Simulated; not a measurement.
# Se2NaFe2, a composed functional: a self-consistent calculation at fixed positions

Program: an electronic-structure code (development build), plane waves with its own PAW datasets. The cell is a known structure type with other elements put in, at an estimated volume. It was generated, and needn't be a real material.

## Input

Lengths are in Å, energies in eV and positions fractional. Keys for the starting density, mixing and convergence are left out.

```yaml
crystal:
  lattice:
    - [0.0, 3.683041, 0.0]
    - [3.683041, 0.0, 0.0]
    - [1.84152, 1.84152, -6.341075]
  atoms:
    - { symbol: Se, position: [0.36, 0.36, 0.28], spin: 0.0 }
    - { symbol: Se, position: [0.64, 0.64, 0.72], spin: 0.0 }
    - { symbol: Na, position: [0.0, 0.0, 0.0], spin: 0.0 }
    - { symbol: Fe, position: [0.75, 0.25, 0.5], spin: 4.0 }
    - { symbol: Fe, position: [0.25, 0.75, 0.5], spin: -4.0 }
kpoints:
  mp_grid: { grid: [5, 5, 3], shift: [0, 0, 0] }
magnetization:
  spin_polarized: true
scf:
  occupations: { method: fermi_dirac }
hamiltonian:
  pseudopotentials: { kind: paw }
  xc:
    exchange: hjs_pbesol
    correlation: pbesol
    exx: { coeff: 0.325, omega: 0.22 }
basis:
  ecutwfc: 420
```

## Result

- Free energy: -21285.4551 eV per cell, -4257.0910 eV per atom (its zero depends on the PAW datasets)
- Energy extrapolated to zero smearing: -21285.4549 eV per cell
- Valence electrons: 73
- k-points at the start of the run: 24
- Spin: collinear
- Total spin moment of the cell: about 1.0 μB

Electrons near each atom are the smooth valence density's integral over a sphere (radii in Å: Se 1.40, Na 1.40, Fe 1.40). The spheres may overlap, only waves up to 11 Å⁻¹ are summed, and the values aren't ionic charges. The spin moments are the program's own, from other spheres that don't overlap.

| Atom | Electrons | Spin moment, μB |
|---|---|---|
| Se 1 | 15.56 | 0.06 |
| Se 2 | 15.56 | 0.06 |
| Na 3 | 8.20 | 0.01 |
| Fe 4 | 16.08 | 3.12 |
| Fe 5 | 16.24 | -2.23 |

Long-wave Fourier components of the smooth valence density, as its integral over the cell times exp(-iG·r), in electrons:

| h k l | d, Å | Re | Im |
|---|---|---|---|
| 0 0 1 | 6.341 | -26.6 | 0.00 |
| 0 1 0 | 3.537 | -8.34 | 0.07 |
| 0 1 1 | 3.537 | -8.35 | -0.08 |
| 1 0 0 | 3.537 | -8.34 | -0.07 |
| 1 0 1 | 3.537 | -8.35 | 0.08 |
| 0 0 2 | 3.171 | 9.27 | 0.00 |
| 0 1 2 | 2.777 | 24.6 | 0.12 |
| 0 1 -1 | 2.777 | 24.6 | -0.11 |
| 1 0 2 | 2.777 | 24.6 | -0.12 |
| 1 0 -1 | 2.777 | 24.6 | 0.11 |
| 1 1 1 | 2.604 | 4.97 | 0.00 |
| 1 -1 0 | 2.604 | 4.96 | 0.00 |
| 1 1 0 | 2.409 | 22.4 | 0.00 |
| 1 1 2 | 2.409 | 22.4 | 0.00 |

This state isn't known to be the ground state.
